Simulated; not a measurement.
# Ga17N18, r2SCAN: a self-consistent calculation at fixed positions

Program: an electronic-structure code (development build), plane waves with its own PAW datasets. The cell is a crystal's, with a point defect. It was generated, and needn't be a real material.

## Input

Lengths are in Å, energies in eV and positions fractional. Keys for the starting density, mixing and convergence are left out.

```yaml
crystal:
  lattice:
    - [9.48512139, 0.0, 0.0]
    - [-4.74256069, 8.21435608, 0.0]
    - [0.0, 0.0, 5.10615701]
  atoms:
    - { symbol: Ga, position: [0.111111111, 0.222222222, 0.0] }
    - { symbol: Ga, position: [0.111111111, 0.555555556, 0.0] }
    - { symbol: Ga, position: [0.444444444, 0.888888889, 0.0] }
    - { symbol: Ga, position: [0.444444444, 0.222222222, 0.0] }
    - { symbol: Ga, position: [0.444444444, 0.555555556, 0.0] }
    - { symbol: Ga, position: [0.777777778, 0.888888889, 0.0] }
    - { symbol: Ga, position: [0.777777778, 0.222222222, 0.0] }
    - { symbol: Ga, position: [0.777777778, 0.555555556, 0.0] }
    - { symbol: Ga, position: [0.222222222, 0.777777778, 0.5] }
    - { symbol: Ga, position: [0.222222222, 0.111111111, 0.5] }
    - { symbol: Ga, position: [0.222222222, 0.444444444, 0.5] }
    - { symbol: Ga, position: [0.555555556, 0.777777778, 0.5] }
    - { symbol: Ga, position: [0.555555556, 0.111111111, 0.5] }
    - { symbol: Ga, position: [0.555555556, 0.444444444, 0.5] }
    - { symbol: Ga, position: [0.888888889, 0.777777778, 0.5] }
    - { symbol: Ga, position: [0.888888889, 0.111111111, 0.5] }
    - { symbol: Ga, position: [0.888888889, 0.444444444, 0.5] }
    - { symbol: "N", position: [0.111111111, 0.888888889, 0.379], spin: 0.75 }
    - { symbol: "N", position: [0.111111111, 0.222222222, 0.379] }
    - { symbol: "N", position: [0.111111111, 0.555555556, 0.379] }
    - { symbol: "N", position: [0.444444444, 0.888888889, 0.379] }
    - { symbol: "N", position: [0.444444444, 0.222222222, 0.379] }
    - { symbol: "N", position: [0.444444444, 0.555555556, 0.379] }
    - { symbol: "N", position: [0.777777778, 0.888888889, 0.379] }
    - { symbol: "N", position: [0.777777778, 0.222222222, 0.379] }
    - { symbol: "N", position: [0.777777778, 0.555555556, 0.379] }
    - { symbol: "N", position: [0.222222222, 0.777777778, 0.879], spin: 0.75 }
    - { symbol: "N", position: [0.222222222, 0.111111111, 0.879], spin: 0.75 }
    - { symbol: "N", position: [0.222222222, 0.444444444, 0.879] }
    - { symbol: "N", position: [0.555555556, 0.777777778, 0.879] }
    - { symbol: "N", position: [0.555555556, 0.111111111, 0.879] }
    - { symbol: "N", position: [0.555555556, 0.444444444, 0.879] }
    - { symbol: "N", position: [0.888888889, 0.777777778, 0.879], spin: 0.75 }
    - { symbol: "N", position: [0.888888889, 0.111111111, 0.879] }
    - { symbol: "N", position: [0.888888889, 0.444444444, 0.879] }
kpoints:
  mp_grid: { grid: [3, 3, 4], shift: [0.0, 0.0, 0.5] }
magnetization:
  spin_polarized: true
scf:
  occupations: { method: fermi_dirac }
hamiltonian:
  pseudopotentials: { kind: paw }
  xc: r2scan
basis:
  ecutwfc: 500
```

## Result

- Free energy: -71376.6748 eV per cell, -2039.3336 eV per atom (its zero depends on the PAW datasets)
- Energy extrapolated to zero smearing: -71376.6628 eV per cell
- Valence electrons: 311
- k-points at the start of the run: 8
- Spin: collinear

Electrons near each atom are the smooth valence density's integral over a sphere (radii in Å: Ga 1.40, N 1.02). The spheres may overlap, only waves up to 11 Å⁻¹ are summed, and the values aren't ionic charges. The spin moments are the program's own, from other spheres that don't overlap.

| Atom | Electrons | Spin moment, μB |
|---|---|---|
| Ga 1 | 13.10 | 0.00 |
| Ga 2 | 13.10 | 0.00 |
| Ga 3 | 13.10 | 0.00 |
| Ga 4 | 13.10 | 0.00 |
| Ga 5 | 13.11 | 0.00 |
| Ga 6 | 13.10 | 0.00 |
| Ga 7 | 13.12 | 0.00 |
| Ga 8 | 13.10 | 0.00 |
| Ga 9 | 13.07 | 0.00 |
| Ga 10 | 13.07 | 0.00 |
| Ga 11 | 13.11 | 0.00 |
| Ga 12 | 13.11 | 0.00 |
| Ga 13 | 13.11 | 0.00 |
| Ga 14 | 13.11 | 0.00 |
| Ga 15 | 13.07 | 0.00 |
| Ga 16 | 13.11 | 0.00 |
| Ga 17 | 13.11 | 0.00 |
| N 18 | 4.81 | 0.58 |
| N 19 | 5.08 | 0.01 |
| N 20 | 5.08 | 0.01 |
| N 21 | 5.08 | 0.01 |
| N 22 | 5.08 | 0.01 |
| N 23 | 5.09 | 0.00 |
| N 24 | 5.08 | 0.01 |
| N 25 | 5.09 | 0.00 |
| N 26 | 5.08 | 0.01 |
| N 27 | 4.82 | 0.51 |
| N 28 | 4.82 | 0.51 |
| N 29 | 5.08 | 0.06 |
| N 30 | 5.08 | 0.06 |
| N 31 | 5.09 | 0.00 |
| N 32 | 5.08 | 0.06 |
| N 33 | 4.82 | 0.51 |
| N 34 | 5.09 | 0.00 |
| N 35 | 5.09 | 0.00 |

Long-wave Fourier components of the smooth valence density, as its integral over the cell times exp(-iG·r), in electrons:

| h k l | d, Å | Re | Im |
|---|---|---|---|
| 1 0 0 | 8.214 | -9.29 | 7.83 |
| 1 -1 0 | 8.214 | -2.14 | 12.0 |
| 0 1 0 | 8.214 | -9.29 | -7.83 |
| 0 0 1 | 5.106 | -11.1 | -0.08 |
| 2 -1 0 | 4.743 | 5.43 | 9.41 |
| 1 1 0 | 4.743 | -10.9 | 0.00 |
| 1 -2 0 | 4.743 | 5.43 | 9.41 |
| 1 0 1 | 4.337 | -8.06 | 6.79 |
| 1 0 -1 | 4.337 | -7.99 | 6.77 |
| 1 -1 1 | 4.337 | -1.86 | 10.3 |
| 1 -1 -1 | 4.337 | -1.85 | 10.4 |
| 0 1 1 | 4.337 | -7.99 | -6.77 |
| 0 1 -1 | 4.337 | -8.06 | -6.79 |
| 2 0 0 | 4.107 | -1.69 | 10.2 |

This state isn't known to be the ground state.
